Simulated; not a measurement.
# NiF6Pt, PBE with spin-orbit coupling: a self-consistent calculation at fixed positions

Program: an electronic-structure code (development build), plane waves with its own PAW datasets. The cell matches entry 1536617 of the Crystallography Open Database, at 1.027 times its volume per atom.

## Input

Lengths are in Å, energies in eV and positions fractional. Keys for the starting density, mixing and convergence are left out.

```yaml
crystal:
  lattice:
    - [2.48673593, 1.43571926, 4.60020926]
    - [-2.48673593, 1.43571926, 4.60020926]
    - [0.0, -2.87143851, 4.60020926]
  atoms:
    - { symbol: Ni, position: [0.5, 0.5, 0.5], spin: 2, spin_axis: [0.59562, 0.80314, -0.01408] }
    - { symbol: F, position: [0.242, 0.627, 0.882] }
    - { symbol: F, position: [0.882, 0.242, 0.627] }
    - { symbol: F, position: [0.627, 0.882, 0.242] }
    - { symbol: F, position: [0.758, 0.373, 0.118] }
    - { symbol: F, position: [0.118, 0.758, 0.373] }
    - { symbol: F, position: [0.373, 0.118, 0.758] }
    - { symbol: Pt, position: [0.0, 0.0, 0.0] }
kpoints:
  mp_grid: { grid: [5, 5, 5], shift: [0.0, 0.0, 0.0] }
magnetization:
  noncollinear: true
  spin_orbit: true
scf:
  occupations: { method: cold, width: 0.0692 }
hamiltonian:
  pseudopotentials: { kind: paw_fr }
  xc: pbe
basis:
  ecutwfc: 420
```

## Result

- Free energy: -23243.1467 eV per cell, -2905.3933 eV per atom (its zero depends on the PAW datasets)
- Energy extrapolated to zero smearing: -23243.1467 eV per cell
- Valence electrons: 78
- k-points at the start of the run: 63
- Spin: spinor wavefunctions
- Total spin moment of the cell: about (1.2, 1.6, 0.0) μB

Electrons near each atom are the smooth valence density's integral over a sphere (radii in Å: Ni 1.38, F 0.96, Pt 1.40). The spheres may overlap, only waves up to 11 Å⁻¹ are summed, and the values aren't ionic charges. The spin moments are the program's own, under a smooth weight round each atom that overlaps its neighbours', so an atom can show some of a neighbour's spin and they needn't add up to the total.

| Atom | Electrons | Spin moment (x, y, z), μB |
|---|---|---|
| Ni 1 | 17.73 | 0.96, 1.29, -0.02 |
| F 2 | 6.75 | 0.07, 0.08, 0.00 |
| F 3 | 6.75 | 0.07, 0.08, 0.00 |
| F 4 | 6.75 | 0.07, 0.08, 0.00 |
| F 5 | 6.75 | 0.07, 0.08, 0.00 |
| F 6 | 6.75 | 0.07, 0.08, 0.00 |
| F 7 | 6.75 | 0.07, 0.08, 0.00 |
| Pt 8 | 17.76 | 0.07, 0.03, 0.00 |

Long-wave Fourier components of the smooth valence density, as its integral over the cell times exp(-iG·r), in electrons:

| h k l | d, Å | Re | Im |
|---|---|---|---|
| 1 1 1 | 4.600 | -1.34 | 0.00 |
| 0 0 1 | 4.112 | -0.78 | 0.00 |
| 0 1 0 | 4.112 | -0.78 | 0.00 |
| 1 0 0 | 4.112 | -0.78 | 0.00 |
| 1 1 0 | 3.654 | 31.3 | 0.00 |
| 0 1 1 | 3.654 | 31.3 | 0.00 |
| 1 0 1 | 3.654 | 31.3 | 0.00 |
| 1 1 2 | 2.693 | 18.2 | 0.00 |
| 1 2 1 | 2.693 | 18.2 | 0.00 |
| 2 1 1 | 2.693 | 18.2 | 0.00 |
| 0 1 -1 | 2.487 | 7.23 | 0.00 |
| 1 0 -1 | 2.487 | 7.23 | 0.00 |
| 1 -1 0 | 2.487 | 7.23 | 0.00 |
| 2 2 1 | 2.324 | -4.41 | 0.00 |

This state isn't known to be the ground state.
